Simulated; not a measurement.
# IAs4Pt6K, a composed functional: a self-consistent calculation at fixed positions

Program: an electronic-structure code (development build), plane waves with its own PAW datasets. The cell is a known structure type with other elements put in, at an estimated volume. It was generated, and needn't be a real material.

## Input

Lengths are in Å, energies in eV and positions fractional. Keys for the starting density, mixing and convergence are left out.

```yaml
crystal:
  lattice:
    - [2.801973, 4.85316, 0.0]
    - [-2.801973, 4.85316, 0.0]
    - [0.0, 0.0, 9.729708]
  atoms:
    - { symbol: I, position: [0.0, 0.0, 0.0] }
    - { symbol: As, position: [0.3333, 0.3334, 0.21503] }
    - { symbol: As, position: [0.6666, 0.6667, 0.21503] }
    - { symbol: As, position: [0.3333, 0.3334, 0.78497] }
    - { symbol: As, position: [0.6667, 0.6667, 0.78497] }
    - { symbol: Pt, position: [0.5, 0.5, 0.3209] }
    - { symbol: Pt, position: [0.5, 0.0, 0.3209] }
    - { symbol: Pt, position: [0.0, 0.5, 0.3209] }
    - { symbol: Pt, position: [0.0, 0.5, 0.6791] }
    - { symbol: Pt, position: [0.5, 0.0, 0.6791] }
    - { symbol: Pt, position: [0.5, 0.5, 0.6791] }
    - { symbol: K, position: [0.0, 0.0, 0.5] }
kpoints:
  mp_grid: { grid: [4, 4, 2], shift: [0.0, 0.0, 0.5] }
magnetization:
  spin_polarized: false
scf:
  occupations: { method: fermi_dirac }
  lower_state_search: "off"
hamiltonian:
  pseudopotentials: { kind: paw }
  xc:
    exchange: { pbe: { weight: 1.0, kappa: 0.859, mu: 0.2694 } }
    correlation: pbesol
basis:
  ecutwfc: 420
```

## Result

- Free energy: -104343.7615 eV per cell, -8695.3135 eV per atom (its zero depends on the PAW datasets)
- Energy extrapolated to zero smearing: -104343.6201 eV per cell
- Valence electrons: 194
- k-points at the start of the run: 10
- Spin: not polarised

Electrons near each atom are the smooth valence density's integral over a sphere (radii in Å: I 1.40, As 1.40, Pt 1.40, K 1.40). The spheres may overlap, only waves up to 11 Å⁻¹ are summed, and the values aren't ionic charges.

| Atom | Electrons |
|---|---|
| I 1 | 15.06 |
| As 2 | 17.72 |
| As 3 | 17.72 |
| As 4 | 17.72 |
| As 5 | 17.72 |
| Pt 6 | 18.37 |
| Pt 7 | 18.37 |
| Pt 8 | 18.37 |
| Pt 9 | 18.37 |
| Pt 10 | 18.37 |
| Pt 11 | 18.37 |
| K 12 | 7.95 |

Long-wave Fourier components of the smooth valence density, as its integral over the cell times exp(-iG·r), in electrons:

| h k l | d, Å | Re | Im |
|---|---|---|---|
| 0 0 1 | 9.730 | -23.8 | 0.00 |
| 0 0 2 | 4.865 | -80.3 | 0.00 |
| 1 1 0 | 4.853 | -33.7 | 0.00 |
| 1 0 0 | 4.853 | -33.7 | 0.00 |
| 0 1 0 | 4.853 | -33.7 | 0.01 |
| 1 0 1 | 4.343 | 13.2 | 0.01 |
| 1 0 -1 | 4.343 | 13.2 | -0.01 |
| 1 1 1 | 4.343 | 13.2 | -0.01 |
| 1 1 -1 | 4.343 | 13.2 | 0.01 |
| 0 1 1 | 4.343 | 13.2 | 0.00 |
| 0 1 -1 | 4.343 | 13.2 | 0.00 |
| 1 1 2 | 3.436 | 51.9 | -0.01 |
| 1 1 -2 | 3.436 | 51.9 | 0.00 |
| 1 0 2 | 3.436 | 51.9 | 0.01 |

This state isn't known to be the ground state.
